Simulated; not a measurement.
# As2Pb2K2, PBE: a self-consistent calculation at fixed positions

Program: an electronic-structure code (development build), plane waves with its own PAW datasets. The cell is a known structure type with other elements put in, then strained and with its atoms displaced. It was generated, and needn't be a real material.

## Input

Lengths are in Å, energies in eV and positions fractional. Keys for the starting density, mixing and convergence are left out.

```yaml
crystal:
  lattice:
    - [2.306182, 3.976791, 0.014386]
    - [-2.315722, 3.982299, 0.008105]
    - [0.013906, 0.02875, 10.207461]
  atoms:
    - { symbol: As, position: [0.288514, 0.4161, 0.23664], spin: 0.1667 }
    - { symbol: As, position: [0.658579, 0.67494, 0.756995], spin: 0.1667 }
    - { symbol: Pb, position: [0.344195, 0.354685, 0.764839], spin: 0.1667 }
    - { symbol: Pb, position: [0.677167, 0.638603, 0.237009], spin: 0.1667 }
    - { symbol: K, position: [0.042796, 0.955638, 0.010474], spin: 0.1667 }
    - { symbol: K, position: [0.991725, 0.993401, 0.50038], spin: 0.1667 }
kpoints:
  mp_grid: { grid: [5, 5, 2], shift: [0.0, 0.0, 0.0] }
magnetization:
  spin_polarized: true
scf:
  occupations: { method: fermi_dirac, width: 0.0236 }
hamiltonian:
  pseudopotentials: { kind: paw }
  xc: pbe
basis:
  ecutwfc: 420
total_charge: 1.0
```

## Result

- Free energy: -36607.3919 eV per cell, -6101.2320 eV per atom (its zero depends on the PAW datasets)
- Energy extrapolated to zero smearing: -36607.3878 eV per cell
- Valence electrons: 75
- k-points at the start of the run: 26
- Spin: collinear, with every site's spin moment under 0.01 μB

Electrons near each atom are the smooth valence density's integral over a sphere (radii in Å: As 1.40, Pb 1.40, K 1.40). The spheres may overlap, only waves up to 11 Å⁻¹ are summed, and the values aren't ionic charges.

| Atom | Electrons |
|---|---|
| As 1 | 14.11 |
| As 2 | 13.99 |
| Pb 3 | 12.09 |
| Pb 4 | 12.17 |
| K 5 | 7.85 |
| K 6 | 7.80 |

Long-wave Fourier components of the smooth valence density, as its integral over the cell times exp(-iG·r), in electrons:

| h k l | d, Å | Re | Im |
|---|---|---|---|
| 0 0 1 | 10.207 | 4.13 | -0.53 |
| 0 0 2 | 5.104 | -33.0 | -1.73 |
| 0 1 0 | 4.001 | -15.3 | 6.33 |
| 1 0 0 | 3.993 | -6.56 | -2.28 |
| 1 1 0 | 3.979 | -3.67 | 2.08 |
| 0 1 1 | 3.726 | -3.99 | 5.80 |
| 1 0 1 | 3.725 | -6.69 | -7.29 |
| 0 1 -1 | 3.724 | -0.57 | -3.29 |
| 1 1 1 | 3.715 | 2.94 | -1.97 |
| 1 0 -1 | 3.712 | 3.65 | 2.39 |
| 1 1 -1 | 3.701 | -5.10 | 2.20 |
| 0 0 3 | 3.402 | -8.56 | -1.20 |
| 1 0 2 | 3.153 | 25.8 | -1.38 |
| 0 1 2 | 3.150 | 34.1 | -1.91 |

This state isn't known to be the ground state.
